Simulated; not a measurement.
# AuCe, a composed functional: a self-consistent calculation at fixed positions

Program: an electronic-structure code (development build), plane waves with its own PAW datasets. The cell is a known structure type with other elements put in, at an estimated volume. It was generated, and needn't be a real material.

## Input

Lengths are in Å, energies in eV and positions fractional. Keys for the starting density, mixing and convergence are left out.

```yaml
crystal:
  lattice:
    - [3.717263, 0.0, 0.0]
    - [0.0, 3.717263, 0.0]
    - [0.0, 0.0, 3.717263]
  atoms:
    - { symbol: Au, position: [0.0, 0.0, 0.0] }
    - { symbol: Ce, position: [0.5, 0.5, 0.5] }
kpoints:
  mp_grid: { grid: [5, 5, 5], shift: [0.0, 0.0, 0.0] }
magnetization:
  spin_polarized: false
scf:
  occupations: { method: fermi_dirac }
  lower_state_search: standard
hamiltonian:
  pseudopotentials: { kind: paw }
  xc: { exchange: r2scan, correlation: pbe }
basis:
  ecutwfc: 500
```

## Result

- Free energy: -19751.6264 eV per cell, -9875.8132 eV per atom (its zero depends on the PAW datasets)
- Energy extrapolated to zero smearing: -19751.5109 eV per cell
- Valence electrons: 31
- k-points at the start of the run: 10
- Spin: not polarised

Electrons near each atom are the smooth valence density's integral over a sphere (radii in Å: Au 1.40, Ce 1.40). The spheres may overlap, only waves up to 11 Å⁻¹ are summed, and the values aren't ionic charges.

| Atom | Electrons |
|---|---|
| Au 1 | 17.90 |
| Ce 2 | 9.26 |

Long-wave Fourier components of the smooth valence density, as the integral over the cell of the density times exp(-iG·r), in electrons:

| h k l | d, Å | Re | Im |
|---|---|---|---|
| 0 0 1 | 3.717 | 7.69 | 0.00 |
| 0 1 0 | 3.717 | 7.69 | 0.00 |
| 1 0 0 | 3.717 | 7.69 | 0.00 |
| 0 1 1 | 2.628 | 13.8 | 0.00 |
| 0 1 -1 | 2.628 | 13.8 | 0.00 |
| 1 0 1 | 2.628 | 13.8 | 0.00 |
| 1 0 -1 | 2.628 | 13.8 | 0.00 |
| 1 1 0 | 2.628 | 13.8 | 0.00 |
| 1 -1 0 | 2.628 | 13.8 | 0.00 |
| 1 1 1 | 2.146 | 5.70 | 0.00 |
| 1 1 -1 | 2.146 | 5.70 | 0.00 |
| 1 -1 1 | 2.146 | 5.70 | 0.00 |
| 1 -1 -1 | 2.146 | 5.70 | 0.00 |
| 0 0 2 | 1.859 | 7.12 | 0.00 |

This state isn't known to be the ground state. Spin polarisation was switched off, and a magnetic state may lie much lower.
